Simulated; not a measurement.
# SrSe, PBE: a self-consistent calculation at fixed positions

Program: an electronic-structure code (development build), plane waves with its own PAW datasets. The cell matches entry 9008729 of the Crystallography Open Database, at 1.023 times its volume per atom.

## Input

Lengths are in Å, energies in eV and positions fractional. Keys for the starting density, mixing and convergence are left out.

```yaml
crystal:
  lattice:
    - [0.0, 3.139077, 3.139077]
    - [3.139077, 0.0, 3.139077]
    - [3.139077, 3.139077, 0.0]
  atoms:
    - { symbol: Sr, position: [0.0, 0.0, 0.0] }
    - { symbol: Se, position: [0.5, 0.5, 0.5] }
kpoints:
  mp_grid: { grid: [5, 5, 5], shift: [0.0, 0.0, 0.0] }
magnetization:
  spin_polarized: false
scf:
  occupations: { method: fermi_dirac }
  lower_state_search: "off"
hamiltonian:
  pseudopotentials: { kind: paw }
  xc: pbe
basis:
  ecutwfc: 420
```

## Result

- Free energy: -9017.4416 eV per cell, -4508.7208 eV per atom (its zero depends on the PAW datasets)
- Energy extrapolated to zero smearing: -9017.4416 eV per cell
- Valence electrons: 26
- k-points at the start of the run: 10
- Spin: not polarised

Electrons near each atom are the smooth valence density's integral over a sphere (radii in Å: Sr 1.40, Se 1.40). The spheres may overlap, only waves up to 11 Å⁻¹ are summed, and the values aren't ionic charges.

| Atom | Electrons |
|---|---|
| Sr 1 | 8.07 |
| Se 2 | 15.11 |

Long-wave Fourier components of the smooth valence density, as its integral over the cell times exp(-iG·r), in electrons:

| h k l | d, Å | Re | Im |
|---|---|---|---|
| 0 0 1 | 3.625 | -6.63 | 0.00 |
| 0 1 0 | 3.625 | -6.63 | 0.00 |
| 1 0 0 | 3.625 | -6.63 | 0.00 |
| 1 1 1 | 3.625 | -6.63 | 0.00 |
| 0 1 1 | 3.139 | 16.2 | 0.00 |
| 1 0 1 | 3.139 | 16.2 | 0.00 |
| 1 1 0 | 3.139 | 16.2 | 0.00 |
| 0 1 -1 | 2.220 | 11.5 | 0.00 |
| 1 0 -1 | 2.220 | 11.5 | 0.00 |
| 1 1 2 | 2.220 | 11.5 | 0.00 |
| 1 2 1 | 2.220 | 11.5 | 0.00 |
| 1 -1 0 | 2.220 | 11.5 | 0.00 |
| 2 1 1 | 2.220 | 11.5 | 0.00 |
| 0 1 2 | 1.893 | -5.25 | 0.00 |

This state isn't known to be the ground state.
